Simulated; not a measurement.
# EuO2, r2SCAN: a self-consistent calculation at fixed positions

Program: an electronic-structure code (development build), plane waves with its own PAW datasets. The cell is a crystal's, with a point defect. It was generated, and needn't be a real material.

## Input

Lengths are in Å, energies in eV and positions fractional. Keys for the starting density, mixing and convergence are left out.

```yaml
crystal:
  lattice:
    - [-2.59332, 0.002034, 2.570927]
    - [2.585165, -0.025646, 2.562773]
    - [-0.027681, 5.117739, -0.023612]
  atoms:
    - { symbol: Eu, position: [0.483409, 0.459776, 0.521764] }
    - { symbol: O, position: [0.01926, 0.026258, 0.512754] }
    - { symbol: O, position: [0.481549, 0.512498, 0.994278] }
kpoints:
  mp_grid: { grid: [5, 5, 4], shift: [0.5, 0.5, 0.0] }
magnetization:
  spin_polarized: false
scf:
  occupations: { method: fermi_dirac, width: 0.013 }
  lower_state_search: standard
hamiltonian:
  pseudopotentials: { kind: paw }
  xc: r2scan
basis:
  ecutwfc: 500
```

## Result

- Free energy: -9910.0339 eV per cell, -3303.3446 eV per atom (its zero depends on the PAW datasets)
- Energy extrapolated to zero smearing: -9910.0289 eV per cell
- Valence electrons: 29
- k-points at the start of the run: 51
- Spin: not polarised

Electrons near each atom are the smooth valence density's integral over a sphere (radii in Å: Eu 1.40, O 0.95). The spheres may overlap, only waves up to 11 Å⁻¹ are summed, and the values aren't ionic charges.

| Atom | Electrons |
|---|---|
| Eu 1 | 14.47 |
| O 2 | 5.55 |
| O 3 | 5.35 |

Long-wave Fourier components of the smooth valence density, as its integral over the cell times exp(-iG·r), in electrons:

| h k l | d, Å | Re | Im |
|---|---|---|---|
| 0 0 1 | 5.117 | -13.0 | 2.46 |
| 1 0 0 | 3.652 | -10.8 | -2.36 |
| 0 1 0 | 3.640 | -10.6 | -3.23 |
| 0 1 -1 | 2.986 | -0.09 | 4.54 |
| 1 0 1 | 2.974 | 0.70 | -0.07 |
| 1 0 -1 | 2.971 | 0.30 | 2.12 |
| 0 1 1 | 2.946 | 0.64 | 2.37 |
| 1 -1 0 | 2.589 | 16.2 | -0.28 |
| 1 1 0 | 2.567 | 15.5 | 1.84 |
| 0 0 2 | 2.559 | 15.7 | -2.56 |
| 1 -1 1 | 2.320 | -7.20 | 2.98 |
| 1 1 -1 | 2.303 | -6.37 | -2.65 |
| 1 -1 -1 | 2.300 | -7.32 | 0.17 |
| 1 1 1 | 2.286 | -6.83 | 0.02 |

This state isn't known to be the ground state.
